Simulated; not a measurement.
# Ba2Sb4O12, PBEsol: a self-consistent calculation at fixed positions

Program: an electronic-structure code (development build), plane waves with its own PAW datasets. The cell is strained, with displaced atoms. It was generated, and needn't be a real material.

## Input

Lengths are in Å, energies in eV and positions fractional. Keys for the starting density, mixing and convergence are left out.

```yaml
crystal:
  lattice:
    - [8.308914, 5.064194, -0.241956]
    - [-2.571566, 4.721123, 0.124069]
    - [-0.198768, 0.040838, 5.768474]
  atoms:
    - { symbol: Ba, position: [0.01024, 0.981421, 0.99206] }
    - { symbol: Ba, position: [0.505045, 0.490963, 0.00764] }
    - { symbol: Sb, position: [0.179821, 0.51358, 0.501296] }
    - { symbol: Sb, position: [0.661984, 0.990064, 0.48867] }
    - { symbol: Sb, position: [0.344498, 0.985465, 0.496333] }
    - { symbol: Sb, position: [0.841643, 0.536559, 0.502607] }
    - { symbol: O, position: [0.201693, 0.812868, 0.292985] }
    - { symbol: O, position: [0.694416, 0.310845, 0.285387] }
    - { symbol: O, position: [0.011628, 0.402514, 0.296357] }
    - { symbol: O, position: [0.501413, 0.921288, 0.314494] }
    - { symbol: O, position: [0.31497, 0.333917, 0.313389] }
    - { symbol: O, position: [0.783404, 0.823352, 0.323966] }
    - { symbol: O, position: [0.998141, 0.636727, 0.700906] }
    - { symbol: O, position: [0.510829, 0.11315, 0.699839] }
    - { symbol: O, position: [0.315165, 0.699655, 0.721406] }
    - { symbol: O, position: [0.816176, 0.17772, 0.678162] }
    - { symbol: O, position: [0.189876, 0.188093, 0.684593] }
    - { symbol: O, position: [0.697026, 0.673682, 0.706697] }
kpoints:
  mp_grid: { grid: [2, 4, 3], shift: [0.5, 0.5, 0.5] }
magnetization:
  spin_polarized: false
scf:
  occupations: { method: fermi_dirac, width: 0.0713 }
  lower_state_search: "off"
hamiltonian:
  pseudopotentials: { kind: paw }
  xc: pbesol
basis:
  ecutwfc: 420
```

## Result

- Free energy: -44088.4171 eV per cell, -2449.3565 eV per atom (its zero depends on the PAW datasets)
- Energy extrapolated to zero smearing: -44088.4171 eV per cell
- Valence electrons: 152
- k-points at the start of the run: 12
- Spin: not polarised

Electrons near each atom are the smooth valence density's integral over a sphere (radii in Å: Ba 1.40, Sb 1.40, O 0.95). The spheres may overlap, only waves up to 11 Å⁻¹ are summed, and the values aren't ionic charges.

| Atom | Electrons |
|---|---|
| Ba 1 | 7.34 |
| Ba 2 | 7.36 |
| Sb 3 | 13.59 |
| Sb 4 | 14.17 |
| Sb 5 | 13.62 |
| Sb 6 | 13.67 |
| O 7 | 5.70 |
| O 8 | 5.61 |
| O 9 | 5.57 |
| O 10 | 5.83 |
| O 11 | 5.67 |
| O 12 | 5.92 |
| O 13 | 5.65 |
| O 14 | 5.64 |
| O 15 | 5.66 |
| O 16 | 5.60 |
| O 17 | 5.63 |
| O 18 | 5.67 |

Long-wave Fourier components of the smooth valence density, as the integral over the cell of the density times exp(-iG·r), in electrons:

| h k l | d, Å | Re | Im |
|---|---|---|---|
| 1 0 0 | 9.709 | -2.66 | -0.35 |
| 0 0 1 | 5.758 | -57.2 | -0.55 |
| 0 1 0 | 5.365 | 1.11 | 5.99 |
| 1 0 -1 | 5.072 | 1.41 | -2.97 |
| 2 0 0 | 4.854 | -20.4 | -0.26 |
| 1 0 1 | 4.841 | 1.16 | 1.79 |
| 1 1 0 | 4.799 | -22.3 | 4.23 |
| 1 -1 0 | 4.599 | -21.1 | -0.83 |
| 0 1 1 | 4.023 | -3.97 | -3.48 |
| 0 1 -1 | 3.834 | -0.10 | -3.44 |
| 2 0 -1 | 3.812 | 34.6 | -5.13 |
| 1 1 1 | 3.718 | 37.5 | -1.16 |
| 1 -1 -1 | 3.716 | 28.8 | -5.04 |
| 2 1 0 | 3.693 | 0.29 | -4.84 |

This state isn't known to be the ground state.
